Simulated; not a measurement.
# YP2, r2SCAN: a self-consistent calculation at fixed positions

Program: an electronic-structure code (development build), plane waves with its own PAW datasets. The cell is a known structure type with other elements put in, then strained and with its atoms displaced. It was generated, and needn't be a real material.

## Input

Lengths are in Å, energies in eV and positions fractional. Keys for the starting density, mixing and convergence are left out.

```yaml
crystal:
  lattice:
    - [4.330553, 0.004792, -0.009527]
    - [-2.161127, 3.712789, -0.0001]
    - [-0.009333, -0.005502, 4.186341]
  atoms:
    - { symbol: "Y", position: [0.994048, 0.971878, 0.001182] }
    - { symbol: P, position: [0.317886, 0.653992, 0.498495] }
    - { symbol: P, position: [0.703099, 0.348042, 0.48585] }
kpoints:
  mp_grid: { grid: [5, 5, 4], shift: [0.0, 0.0, 0.5] }
magnetization:
  spin_polarized: false
scf:
  occupations: { method: gaussian, width: 0.187 }
  lower_state_search: "off"
hamiltonian:
  pseudopotentials: { kind: paw }
  xc: r2scan
basis:
  ecutwfc: 500
```

## Result

- Free energy: -5380.0109 eV per cell, -1793.3370 eV per atom (its zero depends on the PAW datasets)
- Energy extrapolated to zero smearing: -5379.9996 eV per cell
- Valence electrons: 21
- k-points at the start of the run: 50
- Spin: not polarised

Electrons near each atom are the smooth valence density's integral over a sphere (radii in Å: Y 1.40, P 1.39). The spheres may overlap, only waves up to 11 Å⁻¹ are summed, and the values aren't ionic charges.

| Atom | Electrons |
|---|---|
| Y 1 | 8.65 |
| P 2 | 4.50 |
| P 3 | 4.51 |

Long-wave Fourier components of the smooth valence density, as its integral over the cell times exp(-iG·r), in electrons:

| h k l | d, Å | Re | Im |
|---|---|---|---|
| 0 0 1 | 4.186 | 1.07 | -0.35 |
| 1 0 0 | 3.745 | 4.61 | 0.38 |
| 1 -1 0 | 3.738 | 3.40 | -0.73 |
| 0 1 0 | 3.715 | 3.31 | 1.17 |
| 1 0 -1 | 2.798 | 5.60 | 0.12 |
| 1 -1 -1 | 2.792 | 6.42 | -0.81 |
| 1 -1 1 | 2.785 | 6.19 | -0.71 |
| 1 0 1 | 2.784 | 5.79 | 0.12 |
| 0 1 -1 | 2.782 | 6.36 | 0.77 |
| 0 1 1 | 2.775 | 6.16 | 0.86 |
| 2 -1 0 | 2.165 | 4.45 | -0.48 |
| 1 1 0 | 2.152 | 4.31 | 0.60 |
| 1 -2 0 | 2.148 | 4.12 | -1.06 |
| 0 0 2 | 2.093 | 3.67 | 0.02 |

This state isn't known to be the ground state.
